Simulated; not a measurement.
# O4BrGdC2, PBE: a self-consistent calculation at fixed positions

Program: an electronic-structure code (development build), plane waves with its own PAW datasets. The cell is a known structure type with other elements put in, then strained and with its atoms displaced. It was generated, and needn't be a real material.

## Input

Lengths are in Å, energies in eV and positions fractional. Keys for the starting density, mixing and convergence are left out.

```yaml
crystal:
  lattice:
    - [3.381687, 0.011596, 0.016383]
    - [0.011596, 3.434868, -0.019316]
    - [0.038571, -0.045475, 7.958389]
  atoms:
    - { symbol: O, position: [0.507778, 0.032282, 0.856061] }
    - { symbol: O, position: [0.010168, 0.498665, 0.839112] }
    - { symbol: O, position: [0.506948, 0.00146, 0.148101] }
    - { symbol: O, position: [0.971043, 0.489412, 0.154457] }
    - { symbol: Br, position: [0.015451, 0.995456, 0.502792] }
    - { symbol: Gd, position: [0.997416, 0.990934, 0.005437] }
    - { symbol: C, position: [0.502438, 0.518255, 0.722799] }
    - { symbol: C, position: [0.507459, 0.509822, 0.273449] }
kpoints:
  mp_grid: { grid: [5, 5, 3], shift: [0.0, 0.5, 0.0] }
magnetization:
  spin_polarized: false
scf:
  occupations: { method: fermi_dirac }
  lower_state_search: "off"
hamiltonian:
  pseudopotentials: { kind: paw }
  xc: pbe
basis:
  ecutwfc: 420
```

## Result

- Free energy: -14866.4839 eV per cell, -1858.3105 eV per atom (its zero depends on the PAW datasets)
- Energy extrapolated to zero smearing: -14866.2335 eV per cell
- Valence electrons: 57
- k-points at the start of the run: 38
- Spin: not polarised

Electrons near each atom are the smooth valence density's integral over a sphere (radii in Å: O 0.95, Br 1.40, Gd 1.40, C 1.06). The spheres may overlap, only waves up to 11 Å⁻¹ are summed, and the values aren't ionic charges.

| Atom | Electrons |
|---|---|
| O 1 | 5.64 |
| O 2 | 5.60 |
| O 3 | 5.68 |
| O 4 | 5.67 |
| Br 5 | 5.86 |
| Gd 6 | 17.01 |
| C 7 | 2.97 |
| C 8 | 2.99 |

Long-wave Fourier components of the smooth valence density, as its integral over the cell times exp(-iG·r), in electrons:

| h k l | d, Å | Re | Im |
|---|---|---|---|
| 0 0 1 | 7.958 | 22.3 | -0.42 |
| 0 0 2 | 3.979 | 5.33 | -1.23 |
| 0 1 0 | 3.435 | 10.5 | -0.17 |
| 1 0 0 | 3.381 | 10.3 | 0.97 |
| 0 1 -1 | 3.167 | 8.85 | 0.24 |
| 0 1 1 | 3.140 | 9.55 | -0.86 |
| 1 0 1 | 3.123 | 9.02 | 0.93 |
| 1 0 -1 | 3.101 | 7.13 | 1.11 |
| 0 0 3 | 2.653 | -6.46 | -0.98 |
| 0 1 -2 | 2.615 | 14.9 | 1.14 |
| 1 0 2 | 2.589 | 14.1 | -1.11 |
| 0 1 2 | 2.585 | 15.9 | 0.08 |
| 1 0 -2 | 2.564 | 12.1 | 0.39 |
| 1 1 0 | 2.418 | -1.68 | 0.57 |

This state isn't known to be the ground state.
